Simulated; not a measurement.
# Pd4Sb4Te4, PBE: a self-consistent calculation at fixed positions

Program: an electronic-structure code (development build), plane waves with its own PAW datasets. The cell is a slab in vacuum. It was generated, and needn't be a real material.

## Input

Lengths are in Å, energies in eV and positions fractional. Keys for the starting density, mixing and convergence are left out.

```yaml
crystal:
  lattice:
    - [6.695304, 0.0, 0.0]
    - [0.040995, 6.605585, 0.0]
    - [0.0, 0.0, 19.227764]
  atoms:
    - { symbol: Pd, position: [0.990884, 0.018341, 0.323239] }
    - { symbol: Pd, position: [0.498898, 0.51912, 0.322495] }
    - { symbol: Pd, position: [0.997041, 0.507323, 0.151677] }
    - { symbol: Pd, position: [0.509876, 0.997642, 0.151212] }
    - { symbol: Sb, position: [0.622911, 0.635804, 0.193865] }
    - { symbol: Sb, position: [0.120545, 0.870559, 0.105174] }
    - { symbol: Sb, position: [0.377479, 0.132427, 0.282305] }
    - { symbol: Sb, position: [0.878583, 0.382927, 0.021578] }
    - { symbol: Te, position: [0.370781, 0.372391, 0.108658] }
    - { symbol: Te, position: [0.876764, 0.133851, 0.19402] }
    - { symbol: Te, position: [0.625422, 0.877419, 0.020803] }
    - { symbol: Te, position: [0.127576, 0.638866, 0.279258] }
kpoints:
  mp_grid: { grid: [3, 3, 1], shift: [0.0, 0.5, 0.0] }
magnetization:
  spin_polarized: false
scf:
  occupations: { method: fermi_dirac }
  lower_state_search: "off"
hamiltonian:
  pseudopotentials: { kind: paw }
  xc: pbe
basis:
  ecutwfc: 420
```

## Result

- Free energy: -81747.4222 eV per cell, -6812.2852 eV per atom (its zero depends on the PAW datasets)
- Energy extrapolated to zero smearing: -81747.2913 eV per cell
- Valence electrons: 196
- k-points at the start of the run: 5
- Spin: not polarised

Electrons near each atom are the smooth valence density's integral over a sphere (radii in Å: Pd 1.40, Sb 1.40, Te 1.40). The spheres may overlap, only waves up to 11 Å⁻¹ are summed, and the values aren't ionic charges.

| Atom | Electrons |
|---|---|
| Pd 1 | 17.08 |
| Pd 2 | 17.10 |
| Pd 3 | 17.36 |
| Pd 4 | 17.32 |
| Sb 5 | 13.00 |
| Sb 6 | 12.91 |
| Sb 7 | 12.88 |
| Sb 8 | 12.80 |
| Te 9 | 14.02 |
| Te 10 | 14.06 |
| Te 11 | 13.92 |
| Te 12 | 13.99 |

Long-wave Fourier components of the smooth valence density, as the integral over the cell of the density times exp(-iG·r), in electrons:

| h k l | d, Å | Re | Im |
|---|---|---|---|
| 0 0 1 | 19.228 | 63.7 | -142 |
| 0 0 2 | 9.614 | -46.7 | -49.1 |
| 1 0 0 | 6.695 | 0.37 | 1.66 |
| 0 1 0 | 6.606 | 0.19 | 2.03 |
| 0 0 3 | 6.409 | 5.27 | -1.67 |
| 1 0 1 | 6.323 | -8.88 | 13.6 |
| 1 0 -1 | 6.323 | 8.35 | 15.1 |
| 0 1 1 | 6.247 | 1.05 | 1.29 |
| 0 1 -1 | 6.247 | -0.92 | 0.81 |
| 1 0 2 | 5.494 | 5.15 | 15.4 |
| 1 0 -2 | 5.494 | -7.18 | 15.9 |
| 0 1 2 | 5.444 | 0.61 | 0.83 |
| 0 1 -2 | 5.444 | 0.55 | -0.41 |
| 0 0 4 | 4.807 | -10.7 | -26.7 |

This state isn't known to be the ground state.
